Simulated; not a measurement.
# BaIr2Ge2, r2SCAN: a self-consistent calculation at fixed positions

Program: an electronic-structure code (development build), plane waves with its own PAW datasets. The cell is a known structure type with other elements put in, at an estimated volume. It was generated, and needn't be a real material.

## Input

Lengths are in Å, energies in eV and positions fractional. Keys for the starting density, mixing and convergence are left out.

```yaml
crystal:
  lattice:
    - [0.0, 4.42356384, 0.0]
    - [4.42356384, 0.0, 0.0]
    - [2.21178192, 2.21178192, -5.83430188]
  atoms:
    - { symbol: Ba, position: [0.0, 0.0, 0.0] }
    - { symbol: Ir, position: [0.75, 0.25, 0.5] }
    - { symbol: Ir, position: [0.25, 0.75, 0.5] }
    - { symbol: Ge, position: [0.33842, 0.33842, 0.32316] }
    - { symbol: Ge, position: [0.66158, 0.66158, 0.67684] }
kpoints:
  mp_grid: { grid: [4, 4, 3], shift: [0.0, 0.0, 0.0] }
magnetization:
  spin_polarized: false
scf:
  occupations: { method: gaussian, width: 0.0103 }
  lower_state_search: "off"
hamiltonian:
  pseudopotentials: { kind: paw }
  xc: r2scan
basis:
  ecutwfc: 500
```

## Result

- Free energy: -38470.6172 eV per cell, -7694.1234 eV per atom (its zero depends on the PAW datasets)
- Energy extrapolated to zero smearing: -38470.6167 eV per cell
- Valence electrons: 72
- k-points at the start of the run: 17
- Spin: not polarised

Electrons near each atom are the smooth valence density's integral over a sphere (radii in Å: Ba 1.40, Ir 1.40, Ge 1.40). The spheres may overlap, only waves up to 11 Å⁻¹ are summed, and the values aren't ionic charges.

| Atom | Electrons |
|---|---|
| Ba 1 | 7.37 |
| Ir 2 | 16.07 |
| Ir 3 | 16.07 |
| Ge 4 | 13.37 |
| Ge 5 | 13.37 |

Long-wave Fourier components of the smooth valence density, as the integral over the cell of the density times exp(-iG·r), in electrons:

| h k l | d, Å | Re | Im |
|---|---|---|---|
| 0 0 1 | 5.834 | -33.2 | 0.00 |
| 0 1 0 | 4.136 | -6.56 | 0.00 |
| 0 1 1 | 4.136 | -6.56 | 0.00 |
| 1 0 0 | 4.136 | -6.56 | 0.00 |
| 1 0 1 | 4.136 | -6.56 | 0.00 |
| 1 1 1 | 3.128 | 2.66 | 0.00 |
| 1 -1 0 | 3.128 | 2.65 | 0.00 |
| 0 1 2 | 2.921 | 22.1 | 0.00 |
| 0 1 -1 | 2.921 | 22.1 | 0.00 |
| 1 0 2 | 2.921 | 22.1 | 0.00 |
| 1 0 -1 | 2.921 | 22.1 | 0.00 |
| 0 0 2 | 2.917 | 10.7 | 0.00 |
| 1 1 0 | 2.757 | 13.1 | 0.00 |
| 1 1 2 | 2.757 | 13.1 | 0.00 |

This state isn't known to be the ground state.
